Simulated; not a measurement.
# Ca8Sb4, PBEsol: a self-consistent calculation at fixed positions

Program: an electronic-structure code (development build), plane waves with its own PAW datasets. The cell is a known structure type with other elements put in, at an estimated volume. It was generated, and needn't be a real material.

## Input

Lengths are in Å, energies in eV and positions fractional. Keys for the starting density, mixing and convergence are left out.

```yaml
crystal:
  lattice:
    - [7.292343, 0.0, 0.0]
    - [0.0, 5.384105, 0.0]
    - [0.0, 0.0, 10.013816]
  atoms:
    - { symbol: Ca, position: [0.03433, 0.25, 0.70169] }
    - { symbol: Ca, position: [0.46567, 0.75, 0.20169] }
    - { symbol: Ca, position: [0.53433, 0.25, 0.79831] }
    - { symbol: Ca, position: [0.96567, 0.75, 0.29831] }
    - { symbol: Sb, position: [0.22444, 0.25, 0.38657] }
    - { symbol: Sb, position: [0.27556, 0.75, 0.88657] }
    - { symbol: Sb, position: [0.72444, 0.25, 0.11343] }
    - { symbol: Sb, position: [0.77556, 0.75, 0.61343] }
    - { symbol: Ca, position: [0.1739, 0.25, 0.06482] }
    - { symbol: Ca, position: [0.3261, 0.75, 0.56482] }
    - { symbol: Ca, position: [0.6739, 0.25, 0.43518] }
    - { symbol: Ca, position: [0.8261, 0.75, 0.93518] }
kpoints:
  mp_grid: { grid: [3, 4, 2], shift: [0.5, 0.0, 0.5] }
magnetization:
  spin_polarized: false
scf:
  occupations: { method: fermi_dirac }
  lower_state_search: "off"
hamiltonian:
  pseudopotentials: { kind: paw }
  xc: pbesol
basis:
  ecutwfc: 420
```

## Result

- Free energy: -39991.5377 eV per cell, -3332.6281 eV per atom (its zero depends on the PAW datasets)
- Energy extrapolated to zero smearing: -39991.3605 eV per cell
- Valence electrons: 140
- k-points at the start of the run: 6
- Spin: not polarised

Electrons near each atom are the smooth valence density's integral over a sphere (radii in Å: Ca 1.40, Sb 1.40). The spheres may overlap, only waves up to 11 Å⁻¹ are summed, and the values aren't ionic charges.

| Atom | Electrons |
|---|---|
| Ca 1 | 8.38 |
| Ca 2 | 8.38 |
| Ca 3 | 8.38 |
| Ca 4 | 8.38 |
| Sb 5 | 13.12 |
| Sb 6 | 13.12 |
| Sb 7 | 13.12 |
| Sb 8 | 13.12 |
| Ca 9 | 8.40 |
| Ca 10 | 8.40 |
| Ca 11 | 8.40 |
| Ca 12 | 8.40 |

Long-wave Fourier components of the smooth valence density, as its integral over the cell times exp(-iG·r), in electrons:

| h k l | d, Å | Re | Im |
|---|---|---|---|
| 1 0 1 | 5.895 | -1.90 | 0.00 |
| 1 0 -1 | 5.895 | -1.90 | 0.00 |
| 0 0 2 | 5.007 | 2.91 | 0.00 |
| 0 1 1 | 4.742 | -14.5 | 0.00 |
| 0 1 -1 | 4.742 | 14.5 | 0.00 |
| 1 0 2 | 4.128 | 22.2 | 0.00 |
| 1 0 -2 | 4.128 | -22.2 | 0.00 |
| 1 1 1 | 3.975 | 12.2 | 0.00 |
| 1 1 -1 | 3.975 | 12.2 | 0.00 |
| 1 -1 1 | 3.975 | -12.2 | 0.00 |
| 1 -1 -1 | 3.975 | -12.2 | 0.00 |
| 2 0 0 | 3.646 | -30.7 | 0.00 |
| 2 0 1 | 3.426 | -6.52 | 0.00 |
| 2 0 -1 | 3.426 | 6.52 | 0.00 |

This state isn't known to be the ground state.
